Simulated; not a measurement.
# Hg4Ti4O12, PBE +U: a self-consistent calculation at fixed positions

Program: an electronic-structure code (development build), plane waves with its own PAW datasets. The cell is a known structure type with other elements put in, at an estimated volume. It was generated, and needn't be a real material.

## Input

Lengths are in Å, energies in eV and positions fractional. Keys for the starting density, mixing and convergence are left out.

```yaml
crystal:
  lattice:
    - [2.76233589, 1.59483806, 4.58191765]
    - [-2.76233689, 4.78451518, 0.0]
    - [8.28700968, -1.59483806, -4.58191765]
  atoms:
    - { symbol: Hg, position: [0.0, 0.0, 0.0] }
    - { symbol: Hg, position: [0.5, 0.0, 0.5] }
    - { symbol: Hg, position: [0.0, 0.5, 0.5] }
    - { symbol: Hg, position: [0.5, 0.5, 0.0] }
    - { symbol: Ti, position: [0.44134, 0.77933, 0.77933] }
    - { symbol: Ti, position: [0.94134, 0.77933, 0.27933] }
    - { symbol: Ti, position: [0.44134, 0.27933, 0.27933] }
    - { symbol: Ti, position: [0.94134, 0.27933, 0.77933] }
    - { symbol: O, position: [0.12897, 0.06504, 0.27129] }
    - { symbol: O, position: [0.62897, 0.06504, 0.77129] }
    - { symbol: O, position: [0.39632, 0.47754, 0.53864] }
    - { symbol: O, position: [0.89632, 0.47754, 0.03864] }
    - { symbol: O, position: [0.19007, 0.59974, 0.33239] }
    - { symbol: O, position: [0.69007, 0.59974, 0.83239] }
    - { symbol: O, position: [0.39632, 0.09974, 0.03864] }
    - { symbol: O, position: [0.89632, 0.09974, 0.53864] }
    - { symbol: O, position: [0.19007, 0.56504, 0.83239] }
    - { symbol: O, position: [0.69007, 0.56504, 0.33239] }
    - { symbol: O, position: [0.12897, 0.97754, 0.77129] }
    - { symbol: O, position: [0.62897, 0.97754, 0.27129] }
kpoints:
  mp_grid: { grid: [3, 4, 3], shift: [0.5, 0.0, 0.0] }
magnetization:
  spin_polarized: true
scf:
  occupations: { method: gaussian, width: 0.2038 }
hamiltonian:
  pseudopotentials: { kind: paw }
  xc: pbe
  hubbard:
    projectors: all-electron-ortho-atomic
    sites: [{ species: Ti, l: d, u: 6.38, j: 0.75 }]
basis:
  ecutwfc: 420
```

## Result

- Free energy: -72047.5915 eV per cell, -3602.3796 eV per atom (its zero depends on the PAW datasets)
- Energy extrapolated to zero smearing: -72047.5915 eV per cell
- Valence electrons: 200
- k-points at the start of the run: 19
- Spin: collinear, with every site's spin moment under 0.01 μB

Electrons near each atom are the smooth valence density's integral over a sphere (radii in Å: Hg 1.40, Ti 1.40, O 0.95). The spheres may overlap, only waves up to 11 Å⁻¹ are summed, and the values aren't ionic charges.

| Atom | Electrons |
|---|---|
| Hg 1 | 18.51 |
| Hg 2 | 18.51 |
| Hg 3 | 18.51 |
| Hg 4 | 18.51 |
| Ti 5 | 11.51 |
| Ti 6 | 11.51 |
| Ti 7 | 11.51 |
| Ti 8 | 11.51 |
| O 9 | 5.71 |
| O 10 | 5.71 |
| O 11 | 5.71 |
| O 12 | 5.71 |
| O 13 | 5.71 |
| O 14 | 5.71 |
| O 15 | 5.71 |
| O 16 | 5.71 |
| O 17 | 5.71 |
| O 18 | 5.71 |
| O 19 | 5.71 |
| O 20 | 5.71 |

Long-wave Fourier components of the smooth valence density, as its integral over the cell times exp(-iG·r), in electrons:

| h k l | d, Å | Re | Im |
|---|---|---|---|
| 1 1 -1 | 3.927 | 16.1 | -25.5 |
| 1 -1 1 | 3.927 | 16.1 | -25.5 |
| 0 0 2 | 3.927 | 16.1 | 25.5 |
| 1 1 -3 | 2.791 | 57.9 | 5.55 |
| 1 -1 -1 | 2.791 | 57.9 | 5.55 |
| 2 0 0 | 2.791 | 57.9 | 5.55 |
| 0 2 -2 | 2.762 | 53.9 | 0.00 |
| 1 -1 3 | 2.762 | 53.9 | 0.00 |
| 1 1 1 | 2.762 | 53.9 | 0.00 |
| 1 2 -3 | 2.366 | -16.7 | 13.3 |
| 1 -2 1 | 2.366 | 16.7 | -13.3 |
| 0 1 -4 | 2.366 | 16.7 | -13.3 |
| 0 1 2 | 2.366 | -16.7 | -13.3 |
| 2 1 0 | 2.366 | 16.7 | -13.3 |

This state isn't known to be the ground state.
